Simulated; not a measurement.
# Rh3Ho3In3, PBE +U: a self-consistent calculation at fixed positions

Program: an electronic-structure code (development build), plane waves with its own PAW datasets. The cell is strained, with displaced atoms. It was generated, and needn't be a real material.

## Input

Lengths are in Å, energies in eV and positions fractional. Keys for the starting density, mixing and convergence are left out.

```yaml
crystal:
  lattice:
    - [7.488251, 0.000508, 4.7e-05]
    - [-3.743686, 6.486682, 0.000668]
    - [2.4e-05, 0.000412, 3.868194]
  atoms:
    - { symbol: Rh, position: [0.317266, 0.656523, 0.992424], spin: 1.0 }
    - { symbol: Rh, position: [0.673844, 0.332876, 0.971168], spin: -1.0 }
    - { symbol: Ho, position: [0.395785, 0.977136, 0.477606], spin: 4.0 }
    - { symbol: Ho, position: [0.58433, 0.588991, 0.492899], spin: -4.0 }
    - { symbol: Ho, position: [0.996364, 0.406609, 0.521834], spin: 4.0 }
    - { symbol: In, position: [0.711538, 0.993228, 0.013431] }
    - { symbol: In, position: [0.28383, 0.25648, 0.003963] }
    - { symbol: In, position: [0.985415, 0.7289, 0.977566] }
    - { symbol: Rh, position: [0.011376, 0.025688, 0.485203], spin: -1.0 }
kpoints:
  mp_grid: { grid: [3, 3, 5], shift: [0.0, 0.0, 0.0] }
magnetization:
  spin_polarized: true
scf:
  occupations: { method: fermi_dirac }
hamiltonian:
  pseudopotentials: { kind: paw }
  xc: pbe
  hubbard:
    projectors: all-electron-ortho-atomic
    sites: [{ species: Ho, l: f, u_eff: 3.74 }]
basis:
  ecutwfc: 420
```

## Result

- Free energy: -69964.3588 eV per cell, -7773.8176 eV per atom (its zero depends on the PAW datasets)
- Energy extrapolated to zero smearing: -69964.2354 eV per cell
- Valence electrons: 153
- k-points at the start of the run: 23
- Spin: collinear
- Total spin moment of the cell: about 4.0 μB

Electrons near each atom are the smooth valence density's integral over a sphere (radii in Å: Rh 1.40, Ho 1.40, In 1.40). The spheres may overlap, only waves up to 11 Å⁻¹ are summed, and the values aren't ionic charges. The spin moments are the program's own, from other spheres that don't overlap.

| Atom | Electrons | Spin moment, μB |
|---|---|---|
| Rh 1 | 16.34 | 0.00 |
| Rh 2 | 16.36 | -0.01 |
| Ho 3 | 18.85 | 3.96 |
| Ho 4 | 18.81 | -3.96 |
| Ho 5 | 18.86 | 3.96 |
| In 6 | 11.66 | 0.00 |
| In 7 | 11.68 | 0.00 |
| In 8 | 11.63 | 0.00 |
| Rh 9 | 16.26 | 0.00 |

Long-wave Fourier components of the smooth valence density, as its integral over the cell times exp(-iG·r), in electrons:

| h k l | d, Å | Re | Im |
|---|---|---|---|
| 0 1 0 | 6.487 | -4.49 | -0.38 |
| 1 0 0 | 6.486 | -4.11 | -2.01 |
| 1 -1 0 | 6.485 | -6.09 | 0.69 |
| 0 0 1 | 3.868 | -6.40 | 1.28 |
| 1 1 0 | 3.745 | 7.86 | -15.2 |
| 1 -2 0 | 3.745 | 7.46 | -6.53 |
| 2 -1 0 | 3.744 | 6.00 | 9.03 |
| 0 1 1 | 3.323 | -5.39 | -6.27 |
| 1 0 1 | 3.322 | -9.88 | 5.33 |
| 1 -1 -1 | 3.322 | -8.98 | -0.23 |
| 0 1 -1 | 3.322 | -8.53 | 6.45 |
| 1 0 -1 | 3.322 | -5.85 | -1.03 |
| 1 -1 1 | 3.322 | -6.56 | -6.59 |
| 0 2 0 | 3.244 | 18.0 | -0.76 |

This state isn't known to be the ground state. An open f shell has many self-consistent states, and a run often ends in a higher one.
